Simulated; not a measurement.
# SeCs2Cl6, HSE06: a self-consistent calculation at fixed positions

Program: an electronic-structure code (development build), plane waves with its own PAW datasets. The cell is strained, with displaced atoms. It was generated, and needn't be a real material.

## Input

Lengths are in Å, energies in eV and positions fractional. Keys for the starting density, mixing and convergence are left out.

```yaml
crystal:
  lattice:
    - [-0.009172, 5.176877, 5.171916]
    - [5.157208, -0.002983, 5.165727]
    - [5.15376, 5.16724, 0.000464]
  atoms:
    - { symbol: Se, position: [0.005327, 0.997899, 0.995327] }
    - { symbol: Cs, position: [0.254515, 0.252197, 0.247144] }
    - { symbol: Cs, position: [0.74943, 0.752615, 0.751216] }
    - { symbol: Cl, position: [0.764875, 0.224548, 0.242667] }
    - { symbol: Cl, position: [0.229824, 0.767586, 0.2372] }
    - { symbol: Cl, position: [0.237341, 0.767044, 0.760499] }
    - { symbol: Cl, position: [0.763722, 0.232878, 0.773911] }
    - { symbol: Cl, position: [0.240231, 0.230446, 0.767257] }
    - { symbol: Cl, position: [0.771553, 0.761306, 0.240862] }
kpoints:
  mp_grid: { grid: [2, 2, 2], shift: [0, 0, 0] }
magnetization:
  spin_polarized: false
scf:
  occupations: { method: fermi_dirac }
hamiltonian:
  pseudopotentials: { kind: paw }
  xc: hse06
basis:
  ecutwfc: 420
```

## Result

The hybrid ran on the mesh above. Its free energy and density were then corrected to a 3×3×3 mesh, by adding the change that a PBE run showed between the two meshes.

- Free energy: -23313.0064 eV per cell, -2590.3340 eV per atom (its zero depends on the PAW datasets)
- Valence electrons: 76
- k-points at the start of the run: 8
- Spin: not polarised

Electrons near each atom are the smooth valence density's integral over a sphere (radii in Å: Se 1.40, Cs 1.40, Cl 1.28). The spheres may overlap, only waves up to 11 Å⁻¹ are summed, and the values aren't ionic charges.

| Atom | Electrons |
|---|---|
| Se 1 | 14.75 |
| Cs 2 | 6.68 |
| Cs 3 | 6.68 |
| Cl 4 | 6.19 |
| Cl 5 | 6.20 |
| Cl 6 | 6.20 |
| Cl 7 | 6.20 |
| Cl 8 | 6.20 |
| Cl 9 | 6.19 |

Long-wave Fourier components of the smooth valence density, as the integral over the cell of the density times exp(-iG·r), in electrons:

| h k l | d, Å | Re | Im |
|---|---|---|---|
| 1 0 0 | 5.976 | 17.2 | -0.47 |
| 0 1 0 | 5.967 | 18.0 | 0.25 |
| 1 1 1 | 5.962 | 17.9 | 0.04 |
| 0 0 1 | 5.962 | 17.2 | 0.28 |
| 1 0 1 | 5.173 | 13.0 | -0.70 |
| 1 1 0 | 5.169 | 12.9 | 0.60 |
| 0 1 1 | 5.160 | 12.9 | 0.11 |
| 2 1 1 | 3.659 | 11.6 | 0.05 |
| 1 -1 0 | 3.658 | 11.6 | -0.98 |
| 0 1 -1 | 3.654 | 11.5 | -0.78 |
| 1 0 -1 | 3.654 | 11.3 | -0.33 |
| 1 2 1 | 3.650 | 11.6 | -0.42 |
| 1 1 2 | 3.649 | 11.5 | 0.21 |
| 2 0 1 | 3.122 | 10.2 | -0.54 |

This state isn't known to be the ground state.
